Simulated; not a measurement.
# Sc2Ge2Au2, a composed functional: a self-consistent calculation at fixed positions

Program: an electronic-structure code (development build), plane waves with its own PAW datasets. The cell matches entry 1510169 of the Crystallography Open Database, at 0.993 times its volume per atom.

## Input

Lengths are in Å, energies in eV and positions fractional. Keys for the starting density, mixing and convergence are left out.

```yaml
crystal:
  lattice:
    - [2.149176, 3.722482, 0.0]
    - [-2.149176, 3.722482, 0.0]
    - [0.0, 0.0, 6.830152]
  atoms:
    - { symbol: Sc, position: [0.0, 0.0, 0.0012] }
    - { symbol: Sc, position: [0.0, 0.0, 0.5012] }
    - { symbol: Ge, position: [0.3333, 0.3334, 0.298] }
    - { symbol: Ge, position: [0.6666, 0.6667, 0.798] }
    - { symbol: Au, position: [0.3333, 0.3334, 0.7] }
    - { symbol: Au, position: [0.6666, 0.6667, 0.2] }
kpoints:
  mp_grid: { grid: [3, 3, 2], shift: [0, 0, 0] }
magnetization:
  spin_polarized: false
scf:
  occupations: { method: fermi_dirac }
hamiltonian:
  pseudopotentials: { kind: paw }
  xc: { preset: r2scan0, exx: 0.19 }
basis:
  ecutwfc: 500
```

## Result

The hybrid ran on the mesh above. Its free energy and density were then corrected to a 5×5×3 mesh, by adding the change that an r2SCAN run showed between the two meshes.

- Free energy: -39211.7366 eV per cell, -6535.2894 eV per atom (its zero depends on the PAW datasets)
- Valence electrons: 88
- k-points at the start of the run: 8
- Spin: not polarised

Electrons near each atom are the smooth valence density's integral over a sphere (radii in Å: Sc 1.40, Ge 1.40, Au 1.40). The spheres may overlap, only waves up to 11 Å⁻¹ are summed, and the values aren't ionic charges.

| Atom | Electrons |
|---|---|
| Sc 1 | 9.45 |
| Sc 2 | 9.45 |
| Ge 3 | 13.18 |
| Ge 4 | 13.18 |
| Au 5 | 18.18 |
| Au 6 | 18.18 |

Long-wave Fourier components of the smooth valence density, as its integral over the cell times exp(-iG·r), in electrons:

| h k l | d, Å | Re | Im |
|---|---|---|---|
| 0 1 0 | 3.723 | -9.92 | 0.01 |
| 1 0 0 | 3.723 | -9.92 | -0.01 |
| 1 1 0 | 3.723 | -9.90 | 0.00 |
| 0 0 2 | 3.415 | -24.3 | -3.70 |
| 0 1 1 | 3.269 | 3.96 | 12.0 |
| 0 1 -1 | 3.269 | -3.95 | 12.0 |
| 1 0 1 | 3.269 | 3.95 | 12.0 |
| 1 0 -1 | 3.269 | -3.96 | 12.0 |
| 1 1 1 | 3.269 | -3.96 | -12.0 |
| 1 1 -1 | 3.269 | 3.96 | -12.0 |
| 0 1 2 | 2.517 | 25.5 | 0.61 |
| 0 1 -2 | 2.517 | 25.5 | -0.62 |
| 1 0 2 | 2.517 | 25.5 | 0.62 |
| 1 0 -2 | 2.517 | 25.5 | -0.61 |

This state isn't known to be the ground state.
